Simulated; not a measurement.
# B2Ca2, a composed functional: a self-consistent calculation at fixed positions

Program: an electronic-structure code (development build), plane waves with its own PAW datasets. The cell is a known structure type with other elements put in, at an estimated volume. It was generated, and needn't be a real material.

## Input

Lengths are in Å, energies in eV and positions fractional. Keys for the starting density, mixing and convergence are left out.

```yaml
crystal:
  lattice:
    - [-3.64255, 0.0, 0.0]
    - [0.0, -4.276037, 0.0]
    - [0.0, 2.138019, 5.028303]
  atoms:
    - { symbol: B, position: [0.75, 0.07, 0.14] }
    - { symbol: B, position: [0.25, 0.93, 0.86] }
    - { symbol: Ca, position: [0.75, 0.36, 0.72] }
    - { symbol: Ca, position: [0.25, 0.64, 0.28] }
kpoints:
  mp_grid: { grid: [5, 5, 4], shift: [0.0, 0.5, 0.5] }
magnetization:
  spin_polarized: false
scf:
  occupations: { method: fermi_dirac }
  lower_state_search: "off"
hamiltonian:
  pseudopotentials: { kind: paw }
  xc: { exchange: r2scan, correlation: pbe }
basis:
  ecutwfc: 500
```

## Result

- Free energy: -3955.0266 eV per cell, -988.7567 eV per atom (its zero depends on the PAW datasets)
- Energy extrapolated to zero smearing: -3954.9719 eV per cell
- Valence electrons: 26
- k-points at the start of the run: 30
- Spin: not polarised

Electrons near each atom are the smooth valence density's integral over a sphere (radii in Å: B 1.15, Ca 1.40). The spheres may overlap, only waves up to 11 Å⁻¹ are summed, and the values aren't ionic charges.

| Atom | Electrons |
|---|---|
| B 1 | 2.34 |
| B 2 | 2.34 |
| Ca 3 | 8.44 |
| Ca 4 | 8.44 |

Long-wave Fourier components of the smooth valence density, as its integral over the cell times exp(-iG·r), in electrons:

| h k l | d, Å | Re | Im |
|---|---|---|---|
| 0 0 1 | 5.028 | 0.11 | 0.00 |
| 0 1 0 | 3.935 | -5.12 | 0.00 |
| 0 1 -1 | 3.935 | -5.12 | 0.00 |
| 1 0 1 | 2.950 | -8.74 | 0.00 |
| 1 0 -1 | 2.950 | 8.74 | 0.00 |
| 1 1 0 | 2.673 | 8.81 | 0.00 |
| 1 1 -1 | 2.673 | -8.81 | 0.00 |
| 1 -1 0 | 2.673 | -8.81 | 0.00 |
| 1 -1 1 | 2.673 | 8.81 | 0.00 |
| 0 1 1 | 2.638 | 9.10 | 0.00 |
| 0 1 -2 | 2.638 | 9.10 | 0.00 |
| 0 0 2 | 2.514 | -9.44 | 0.00 |
| 0 2 -1 | 2.138 | 8.68 | 0.00 |
| 1 1 1 | 2.137 | 4.67 | 0.00 |

This state isn't known to be the ground state.
